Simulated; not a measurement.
# SeCa, a composed functional: a self-consistent calculation at fixed positions

Program: an electronic-structure code (development build), plane waves with its own PAW datasets. The cell is a known structure type with other elements put in, at an estimated volume, with no exact symmetry. It was generated, and needn't be a real material.

## Input

Lengths are in Å, energies in eV and positions fractional. Keys for the starting density, mixing and convergence are left out.

```yaml
crystal:
  lattice:
    - [-0.04957203, 2.88422783, 3.00778308]
    - [2.76623869, 0.00078403, 2.95742702]
    - [2.8709954, 2.93862949, -0.10397268]
  atoms:
    - { symbol: Se, position: [0.019431, 0.950172, 0.006039] }
    - { symbol: Ca, position: [0.504733, 0.459521, 0.532873] }
kpoints:
  mp_grid: { grid: [5, 5, 5], shift: [0.0, 0.5, 0.0] }
magnetization:
  spin_polarized: false
scf:
  occupations: { method: fermi_dirac, width: 0.0957 }
  lower_state_search: "off"
hamiltonian:
  pseudopotentials: { kind: paw }
  xc: { exchange: { slater: 0.23, b88: 0.77 }, correlation: pbe }
basis:
  ecutwfc: 420
```

## Result

- Free energy: -7258.6041 eV per cell, -3629.3020 eV per atom (its zero depends on the PAW datasets)
- Energy extrapolated to zero smearing: -7258.6041 eV per cell
- Valence electrons: 26
- k-points at the start of the run: 63
- Spin: not polarised

Electrons near each atom are the smooth valence density's integral over a sphere (radii in Å: Se 1.40, Ca 1.40). The spheres may overlap, only waves up to 11 Å⁻¹ are summed, and the values aren't ionic charges.

| Atom | Electrons |
|---|---|
| Se 1 | 15.15 |
| Ca 2 | 8.48 |

Long-wave Fourier components of the smooth valence density, as its integral over the cell times exp(-iG·r), in electrons:

| h k l | d, Å | Re | Im |
|---|---|---|---|
| 0 0 1 | 3.480 | 5.85 | 0.84 |
| 1 0 0 | 3.395 | 5.57 | -1.26 |
| 1 1 1 | 3.322 | 5.45 | 1.68 |
| 0 1 0 | 3.317 | 5.21 | 2.06 |
| 1 1 0 | 3.031 | 16.4 | 3.36 |
| 1 0 1 | 2.910 | 15.9 | -2.98 |
| 0 1 1 | 2.840 | 15.5 | 3.13 |
| 1 0 -1 | 2.129 | 12.1 | -0.01 |
| 0 1 -1 | 2.118 | 11.2 | 4.55 |
| 2 1 1 | 2.081 | 11.9 | 0.21 |
| 1 1 2 | 2.052 | 11.5 | 0.22 |
| 1 2 1 | 2.021 | 10.5 | 4.50 |
| 1 -1 0 | 2.014 | 10.5 | -4.30 |
| 1 1 -1 | 1.850 | 4.04 | 0.28 |

This state isn't known to be the ground state.
